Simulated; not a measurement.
# Pb4Te4Pd6, a composed functional: a self-consistent calculation at fixed positions

Program: an electronic-structure code (development build), plane waves with its own PAW datasets. The cell is strained, with displaced atoms. It was generated, and needn't be a real material.

## Input

Lengths are in Å, energies in eV and positions fractional. Keys for the starting density, mixing and convergence are left out.

```yaml
crystal:
  lattice:
    - [8.778992, -0.002312, -0.000318]
    - [-0.001596, 6.074098, -0.003157]
    - [-0.000234, -0.003358, 6.447568]
  atoms:
    - { symbol: Pb, position: [0.242627, 0.787403, 0.790547] }
    - { symbol: Pb, position: [0.734991, 0.266675, 0.198867] }
    - { symbol: Pb, position: [0.229467, 0.240559, 0.281561] }
    - { symbol: Pb, position: [0.744546, 0.756664, 0.67588] }
    - { symbol: Te, position: [0.902041, 0.216139, 0.666862] }
    - { symbol: Te, position: [0.56297, 0.254084, 0.66199] }
    - { symbol: Te, position: [0.442374, 0.722958, 0.330136] }
    - { symbol: Te, position: [0.043432, 0.748784, 0.34793] }
    - { symbol: Pd, position: [0.272381, 0.236514, 0.81617] }
    - { symbol: Pd, position: [0.744342, 0.72283, 0.223993] }
    - { symbol: Pd, position: [0.997681, 0.018798, 0.964067] }
    - { symbol: Pd, position: [0.506698, 0.482725, 0.984606] }
    - { symbol: Pd, position: [0.506526, 0.016156, 0.007615] }
    - { symbol: Pd, position: [0.04786, 0.527392, 0.012371] }
kpoints:
  mp_grid: { grid: [2, 3, 3], shift: [0.5, 0.0, 0.5] }
magnetization:
  spin_polarized: false
scf:
  occupations: { method: fermi_dirac }
  lower_state_search: "off"
hamiltonian:
  pseudopotentials: { kind: paw }
  xc: { exchange: r2scan, correlation: pbe }
basis:
  ecutwfc: 500
```

## Result

- Free energy: -117568.8363 eV per cell, -8397.7740 eV per atom (its zero depends on the PAW datasets)
- Energy extrapolated to zero smearing: -117568.7341 eV per cell
- Valence electrons: 228
- k-points at the start of the run: 9
- Spin: not polarised

Electrons near each atom are the smooth valence density's integral over a sphere (radii in Å: Pb 1.40, Te 1.40, Pd 1.40). The spheres may overlap, only waves up to 11 Å⁻¹ are summed, and the values aren't ionic charges.

| Atom | Electrons |
|---|---|
| Pb 1 | 11.96 |
| Pb 2 | 11.95 |
| Pb 3 | 11.85 |
| Pb 4 | 11.87 |
| Te 5 | 14.17 |
| Te 6 | 14.17 |
| Te 7 | 14.10 |
| Te 8 | 14.13 |
| Pd 9 | 17.27 |
| Pd 10 | 17.25 |
| Pd 11 | 17.36 |
| Pd 12 | 17.36 |
| Pd 13 | 17.28 |
| Pd 14 | 17.27 |

Long-wave Fourier components of the smooth valence density, as its integral over the cell times exp(-iG·r), in electrons:

| h k l | d, Å | Re | Im |
|---|---|---|---|
| 1 0 0 | 8.779 | -4.30 | 1.82 |
| 0 0 1 | 6.448 | 43.7 | 1.51 |
| 0 1 0 | 6.074 | 1.55 | -2.79 |
| 1 0 -1 | 5.197 | -14.2 | -10.3 |
| 1 0 1 | 5.196 | 8.91 | -11.7 |
| 1 -1 0 | 4.996 | 14.7 | -8.14 |
| 1 1 0 | 4.994 | -3.91 | 6.55 |
| 0 1 -1 | 4.423 | -31.5 | -22.3 |
| 0 1 1 | 4.419 | 31.2 | 3.25 |
| 2 0 0 | 4.389 | 19.5 | -8.72 |
| 1 -1 1 | 3.951 | 5.71 | -0.08 |
| 1 1 -1 | 3.950 | -1.83 | -6.90 |
| 1 -1 -1 | 3.948 | 0.80 | -2.62 |
| 1 1 1 | 3.946 | -11.1 | 15.5 |

This state isn't known to be the ground state.
